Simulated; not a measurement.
# O6Cr2, a composed functional +U: a self-consistent calculation at fixed positions

Program: an electronic-structure code (development build), plane waves with its own PAW datasets. The cell is strained, with displaced atoms. It was generated, and needn't be a real material.

## Input

Lengths are in Å, energies in eV and positions fractional. Keys for the starting density, mixing and convergence are left out.

```yaml
crystal:
  lattice:
    - [2.38615206, 4.26778157, 0.00169739]
    - [2.3929081, -4.27156265, 0.00576793]
    - [-0.00895247, 0.00273192, -5.70987754]
  atoms:
    - { symbol: O, position: [0.13789924, 0.45174974, 0.74963348] }
    - { symbol: O, position: [0.45210634, 0.14020556, 0.24730426] }
    - { symbol: Cr, position: [0.89792147, 0.09924181, 0.74838909] }
    - { symbol: Cr, position: [0.09837298, 0.89995072, 0.24965366] }
    - { symbol: O, position: [0.88213519, 0.88706509, 0.99928996] }
    - { symbol: O, position: [0.87852873, 0.88143104, 0.50088723] }
    - { symbol: O, position: [0.6650935, 0.21369434, 0.75052292] }
    - { symbol: O, position: [0.20938597, 0.66145358, 0.24653229] }
kpoints:
  mp_grid: { grid: [4, 4, 3], shift: [0.0, 0.5, 0.0] }
magnetization:
  spin_polarized: false
scf:
  occupations: { method: gaussian, width: 0.0177 }
  lower_state_search: "off"
hamiltonian:
  pseudopotentials: { kind: paw }
  xc: { exchange: r2scan, correlation: pbe }
  hubbard:
    projectors: all-electron-ortho-atomic
    sites: [{ species: Cr, l: d, u_eff: 1.75 }]
basis:
  ecutwfc: 500
```

## Result

- Free energy: -10165.7011 eV per cell, -1270.7126 eV per atom (its zero depends on the PAW datasets)
- Energy extrapolated to zero smearing: -10165.7011 eV per cell
- Valence electrons: 64
- k-points at the start of the run: 24
- Spin: not polarised

Electrons near each atom are the smooth valence density's integral over a sphere (radii in Å: O 0.95, Cr 1.40). The spheres may overlap, only waves up to 11 Å⁻¹ are summed, and the values aren't ionic charges.

| Atom | Electrons |
|---|---|
| O 1 | 5.86 |
| O 2 | 5.85 |
| Cr 3 | 17.38 |
| Cr 4 | 17.17 |
| O 5 | 5.80 |
| O 6 | 5.80 |
| O 7 | 5.84 |
| O 8 | 5.80 |

Eigenvalues of the Hubbard occupation matrices (for one spin):

- Cr 3 3d: 0.38 0.41 0.42 0.44 0.48
- Cr 4 3d: 0.38 0.41 0.42 0.44 0.48

Long-wave Fourier components of the smooth valence density, as the integral over the cell of the density times exp(-iG·r), in electrons:

| h k l | d, Å | Re | Im |
|---|---|---|---|
| 0 0 1 | 5.710 | 0.13 | 0.07 |
| 1 -1 0 | 4.270 | 3.28 | 0.28 |
| 0 1 0 | 4.173 | 22.0 | 0.80 |
| 1 0 0 | 4.168 | 22.0 | 1.30 |
| 1 -1 1 | 3.421 | -24.8 | -0.28 |
| 1 -1 -1 | 3.418 | 24.4 | 0.06 |
| 0 1 -1 | 3.374 | -17.8 | 3.87 |
| 1 0 -1 | 3.370 | 17.9 | -4.15 |
| 0 1 1 | 3.364 | 17.9 | -3.95 |
| 1 0 1 | 3.363 | -18.0 | 3.64 |
| 0 0 2 | 2.855 | -26.1 | -0.56 |
| 1 -2 0 | 2.447 | 6.08 | -13.3 |
| 2 -1 0 | 2.444 | 5.36 | 13.5 |
| 1 1 0 | 2.389 | 15.2 | 16.8 |

This state isn't known to be the ground state. Spin polarisation was switched off, and a magnetic state may lie much lower.
